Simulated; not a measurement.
# Cu2Ba2Te6Y2, PBE: a self-consistent calculation at fixed positions

Program: an electronic-structure code (development build), plane waves with its own PAW datasets. The cell is a slab in vacuum. It was generated, and needn't be a real material.

## Input

Lengths are in Å, energies in eV and positions fractional. Keys for the starting density, mixing and convergence are left out.

```yaml
crystal:
  lattice:
    - [11.325284, 0.0, 0.0]
    - [0.017686, -7.720259, 0.0]
    - [0.0, 0.0, 13.57538]
  atoms:
    - { symbol: Cu, position: [0.714892, 0.081645, 0.032629] }
    - { symbol: Cu, position: [0.268075, 0.941852, 0.072722] }
    - { symbol: Ba, position: [0.74758, 0.58077, 0.135559] }
    - { symbol: Ba, position: [0.244322, 0.658744, 0.28093] }
    - { symbol: Te, position: [0.932988, 0.274882, 0.022374] }
    - { symbol: Te, position: [0.435666, 0.744389, 0.080918] }
    - { symbol: Te, position: [0.046829, 0.772595, 0.084552] }
    - { symbol: Te, position: [0.564563, 0.295011, 0.013151] }
    - { symbol: "Y", position: [0.003074, 0.120263, 0.221344] }
    - { symbol: "Y", position: [0.49191, 0.153601, 0.244266] }
    - { symbol: Te, position: [0.736271, 0.000385, 0.24304] }
    - { symbol: Te, position: [0.244259, 0.209644, 0.183626] }
kpoints:
  mp_grid: { grid: [2, 3, 1], shift: [0.0, 0.5, 0.0] }
magnetization:
  spin_polarized: false
scf:
  occupations: { method: fermi_dirac }
  lower_state_search: "off"
hamiltonian:
  pseudopotentials: { kind: paw }
  xc: pbe
basis:
  ecutwfc: 420
```

## Result

- Free energy: -74731.0858 eV per cell, -6227.5905 eV per atom (its zero depends on the PAW datasets)
- Energy extrapolated to zero smearing: -74731.0122 eV per cell
- Valence electrons: 176
- k-points at the start of the run: 4
- Spin: not polarised

Electrons near each atom are the smooth valence density's integral over a sphere (radii in Å: Cu 1.40, Ba 1.40, Te 1.40, Y 1.40). The spheres may overlap, only waves up to 11 Å⁻¹ are summed, and the values aren't ionic charges.

| Atom | Electrons |
|---|---|
| Cu 1 | 18.29 |
| Cu 2 | 18.38 |
| Ba 3 | 7.31 |
| Ba 4 | 7.30 |
| Te 5 | 14.03 |
| Te 6 | 14.07 |
| Te 7 | 14.02 |
| Te 8 | 14.10 |
| Y 9 | 8.78 |
| Y 10 | 8.70 |
| Te 11 | 14.13 |
| Te 12 | 14.22 |

Long-wave Fourier components of the smooth valence density, as its integral over the cell times exp(-iG·r), in electrons:

| h k l | d, Å | Re | Im |
|---|---|---|---|
| 0 0 1 | 13.575 | 107 | -97.3 |
| 1 0 0 | 11.325 | -6.29 | 0.91 |
| 1 0 1 | 8.696 | -13.6 | 6.82 |
| 1 0 -1 | 8.696 | 5.26 | 4.54 |
| 0 1 0 | 7.720 | 47.2 | -19.6 |
| 0 0 2 | 6.788 | 20.0 | -73.1 |
| 0 1 1 | 6.711 | 20.1 | -42.5 |
| 0 1 -1 | 6.711 | 30.0 | 19.2 |
| 1 1 0 | 6.386 | 22.9 | 5.78 |
| 1 -1 0 | 6.372 | -24.9 | 1.45 |
| 1 0 2 | 5.822 | -16.3 | 11.3 |
| 1 0 -2 | 5.822 | 7.85 | 14.5 |
| 1 1 1 | 5.779 | 29.2 | -8.80 |
| 1 1 -1 | 5.779 | 18.1 | -7.37 |

This state isn't known to be the ground state.
